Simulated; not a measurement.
# Ba2Co2S4, PBE: a self-consistent calculation at fixed positions

Program: an electronic-structure code (development build), plane waves with its own PAW datasets. The cell is disordered. It was generated, and needn't be a real material.

## Input

Lengths are in Å, energies in eV and positions fractional. Keys for the starting density, mixing and convergence are left out.

```yaml
crystal:
  lattice:
    - [5.224537, -0.126753, -0.401188]
    - [0.653904, 5.098638, 0.421618]
    - [-0.810302, 0.25983, 7.196001]
  atoms:
    - { symbol: Ba, position: [0.758509, 0.817514, 0.58479] }
    - { symbol: Ba, position: [0.992783, 0.241023, 0.954122] }
    - { symbol: Co, position: [0.420272, 0.610425, 0.080816] }
    - { symbol: Co, position: [0.456413, 0.374186, 0.418345] }
    - { symbol: S, position: [0.319298, 0.57694, 0.73561] }
    - { symbol: S, position: [0.083795, 0.260811, 0.550764] }
    - { symbol: S, position: [0.226142, 0.868445, 0.31875] }
    - { symbol: S, position: [0.862514, 0.732874, 0.128349] }
kpoints:
  mp_grid: { grid: [4, 4, 3], shift: [0.5, 0.0, 0.0] }
magnetization:
  spin_polarized: false
scf:
  occupations: { method: fermi_dirac }
  lower_state_search: "off"
hamiltonian:
  pseudopotentials: { kind: paw }
  xc: pbe
basis:
  ecutwfc: 420
```

## Result

- Free energy: -25761.3023 eV per cell, -3220.1628 eV per atom (its zero depends on the PAW datasets)
- Energy extrapolated to zero smearing: -25761.0954 eV per cell
- Valence electrons: 78
- k-points at the start of the run: 24
- Spin: not polarised

Electrons near each atom are the smooth valence density's integral over a sphere (radii in Å: Ba 1.40, Co 1.39, S 1.32). The spheres may overlap, only waves up to 11 Å⁻¹ are summed, and the values aren't ionic charges.

| Atom | Electrons |
|---|---|
| Ba 1 | 7.43 |
| Ba 2 | 7.45 |
| Co 3 | 16.28 |
| Co 4 | 16.19 |
| S 5 | 5.28 |
| S 6 | 5.25 |
| S 7 | 5.24 |
| S 8 | 5.30 |

Long-wave Fourier components of the smooth valence density, as its integral over the cell times exp(-iG·r), in electrons:

| h k l | d, Å | Re | Im |
|---|---|---|---|
| 0 0 1 | 7.062 | -3.18 | -11.0 |
| 1 0 0 | 5.112 | -15.3 | -12.0 |
| 0 1 0 | 5.095 | -21.0 | 3.78 |
| 1 0 -1 | 4.601 | 10.2 | -13.2 |
| 0 1 1 | 4.397 | -0.08 | 18.3 |
| 0 1 -1 | 3.909 | -6.22 | 6.61 |
| 1 1 0 | 3.843 | 17.4 | 5.98 |
| 1 0 1 | 3.796 | -0.92 | 10.2 |
| 0 0 2 | 3.531 | 17.2 | -4.89 |
| 1 1 -1 | 3.460 | 4.68 | -3.98 |
| 1 -1 0 | 3.412 | 22.0 | 12.8 |
| 1 -1 -1 | 3.371 | -1.04 | 21.3 |
| 1 1 1 | 3.297 | 11.0 | -23.0 |
| 1 0 -2 | 3.223 | -10.3 | 2.23 |

This state isn't known to be the ground state.
